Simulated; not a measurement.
# As4K2, r2SCAN: a self-consistent calculation at fixed positions

Program: an electronic-structure code (development build), plane waves with its own PAW datasets. The cell is a known structure type with other elements put in, then strained and with its atoms displaced. It was generated, and needn't be a real material.

## Input

Lengths are in Å, energies in eV and positions fractional. Keys for the starting density, mixing and convergence are left out.

```yaml
crystal:
  lattice:
    - [4.421711, -0.057933, -0.01267]
    - [2.325329, -9.029625, 0.012362]
    - [0.012574, 0.009391, -4.406372]
  atoms:
    - { symbol: As, position: [0.846015, 0.489662, 0.739427] }
    - { symbol: As, position: [0.21621, 0.495737, 0.22946] }
    - { symbol: K, position: [0.072764, 0.800743, 0.764374] }
    - { symbol: K, position: [0.897266, 0.22231, 0.221193] }
    - { symbol: As, position: [0.424388, 0.10472, 0.742908] }
    - { symbol: As, position: [0.533442, 0.894915, 0.278592] }
kpoints:
  mp_grid: { grid: [4, 2, 4], shift: [0.5, 0.0, 0.0] }
magnetization:
  spin_polarized: false
scf:
  occupations: { method: fermi_dirac }
  lower_state_search: "off"
hamiltonian:
  pseudopotentials: { kind: paw }
  xc: r2scan
basis:
  ecutwfc: 500
```

## Result

- Free energy: -22543.2845 eV per cell, -3757.2141 eV per atom (its zero depends on the PAW datasets)
- Energy extrapolated to zero smearing: -22543.2407 eV per cell
- Valence electrons: 78
- k-points at the start of the run: 16
- Spin: not polarised

Electrons near each atom are the smooth valence density's integral over a sphere (radii in Å: As 1.40, K 1.40). The spheres may overlap, only waves up to 11 Å⁻¹ are summed, and the values aren't ionic charges.

| Atom | Electrons |
|---|---|
| As 1 | 13.71 |
| As 2 | 13.72 |
| K 3 | 7.88 |
| K 4 | 7.89 |
| As 5 | 13.72 |
| As 6 | 13.74 |

Long-wave Fourier components of the smooth valence density, as its integral over the cell times exp(-iG·r), in electrons:

| h k l | d, Å | Re | Im |
|---|---|---|---|
| 0 1 0 | 8.998 | -1.88 | -1.57 |
| 0 2 0 | 4.499 | 19.0 | 3.96 |
| 0 0 1 | 4.406 | -0.19 | 0.32 |
| 1 1 0 | 4.319 | -22.5 | -1.48 |
| 1 0 0 | 4.268 | -2.03 | -3.81 |
| 0 1 -1 | 3.964 | -5.33 | -2.52 |
| 0 1 1 | 3.951 | 0.48 | -0.54 |
| 1 2 0 | 3.603 | -10.2 | -2.22 |
| 1 -1 0 | 3.516 | -23.9 | 0.06 |
| 0 2 -1 | 3.155 | -15.5 | -2.15 |
| 0 2 1 | 3.141 | 13.0 | -0.68 |
| 1 1 1 | 3.091 | 8.34 | -1.65 |
| 1 1 -1 | 3.077 | -2.10 | 6.16 |
| 1 0 1 | 3.076 | -2.96 | 3.29 |

This state isn't known to be the ground state.
